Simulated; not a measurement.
# Cd2Sr2NiF6Pt, PBE +U: a self-consistent calculation at fixed positions

Program: an electronic-structure code (development build), plane waves with its own PAW datasets. The cell is a stack of two films. It was generated, and needn't be a real material.

## Input

Lengths are in Å, energies in eV and positions fractional. Keys for the starting density, mixing and convergence are left out.

```yaml
crystal:
  lattice:
    - [4.757168, -0.03389, 0.032378]
    - [-0.032299, 4.469201, 0.033259]
    - [0.07971, 0.085908, 11.945099]
  atoms:
    - { symbol: Cd, position: [0.741767, 0.83614, 0.208447] }
    - { symbol: Cd, position: [0.744765, 0.830206, 0.485066] }
    - { symbol: Sr, position: [0.246552, 0.328113, 0.07065] }
    - { symbol: Sr, position: [0.223159, 0.328362, 0.341029] }
    - { symbol: Ni, position: [0.167534, 0.769045, 0.718312] }
    - { symbol: F, position: [0.367991, 0.431581, 0.667592] }
    - { symbol: F, position: [0.621881, 0.391195, 0.896835] }
    - { symbol: F, position: [0.487265, 0.94195, 0.762862] }
    - { symbol: F, position: [0.971749, 0.062104, 0.762524] }
    - { symbol: F, position: [0.146109, 0.626688, 0.913001] }
    - { symbol: F, position: [0.87723, 0.559456, 0.66831] }
    - { symbol: Pt, position: [0.676596, 0.251346, 0.714198] }
kpoints:
  mp_grid: { grid: [4, 4, 2], shift: [0.0, 0.5, 0.0] }
magnetization:
  spin_polarized: true
scf:
  occupations: { method: fermi_dirac }
hamiltonian:
  pseudopotentials: { kind: paw }
  xc: pbe
  hubbard:
    projectors: all-electron-ortho-atomic
    sites: [{ species: Ni, l: d, u_eff: 2.71 }]
basis:
  ecutwfc: 420
```

## Result

- Free energy: -46802.2261 eV per cell, -3900.1855 eV per atom (its zero depends on the PAW datasets)
- Energy extrapolated to zero smearing: -46802.1740 eV per cell
- Valence electrons: 138
- k-points at the start of the run: 16
- Spin: collinear
- Total spin moment of the cell: about 0.0 μB

Electrons near each atom are the smooth valence density's integral over a sphere (radii in Å: Cd 1.40, Sr 1.40, Ni 1.38, F 0.96, Pt 1.40). The spheres may overlap, only waves up to 11 Å⁻¹ are summed, and the values aren't ionic charges. The spin moments are the program's own, from other spheres that don't overlap.

| Atom | Electrons | Spin moment, μB |
|---|---|---|
| Cd 1 | 18.68 | 0.00 |
| Cd 2 | 18.60 | 0.00 |
| Sr 3 | 7.99 | 0.00 |
| Sr 4 | 7.97 | 0.00 |
| Ni 5 | 18.95 | 0.01 |
| F 6 | 6.89 | 0.01 |
| F 7 | 6.62 | 0.00 |
| F 8 | 6.97 | -0.02 |
| F 9 | 6.99 | 0.02 |
| F 10 | 6.64 | 0.00 |
| F 11 | 6.98 | -0.02 |
| Pt 12 | 19.05 | 0.00 |

Eigenvalues of the Hubbard occupation matrices (spin up; spin down):

- Ni 5 3d: 0.28 0.96 0.99 0.99 1.00; 0.27 0.95 0.99 0.99 1.00

Long-wave Fourier components of the smooth valence density, as its integral over the cell times exp(-iG·r), in electrons:

| h k l | d, Å | Re | Im |
|---|---|---|---|
| 0 0 1 | 11.943 | -12.4 | 35.3 |
| 0 0 2 | 5.972 | -40.3 | -14.2 |
| 1 0 0 | 4.756 | 0.72 | 19.0 |
| 0 1 0 | 4.468 | 2.61 | 18.5 |
| 1 0 1 | 4.440 | 9.05 | -14.6 |
| 1 0 -1 | 4.398 | -10.6 | -16.0 |
| 0 1 1 | 4.206 | -1.85 | -18.5 |
| 0 1 -1 | 4.165 | -14.7 | -4.51 |
| 0 0 3 | 3.981 | 4.44 | -22.1 |
| 1 0 2 | 3.745 | 3.92 | 0.14 |
| 1 0 -2 | 3.696 | -6.56 | 1.10 |
| 0 1 2 | 3.603 | -6.02 | -1.06 |
| 0 1 -2 | 3.553 | -14.2 | 0.49 |
| 1 -1 0 | 3.281 | 7.91 | 3.89 |

This state isn't known to be the ground state.
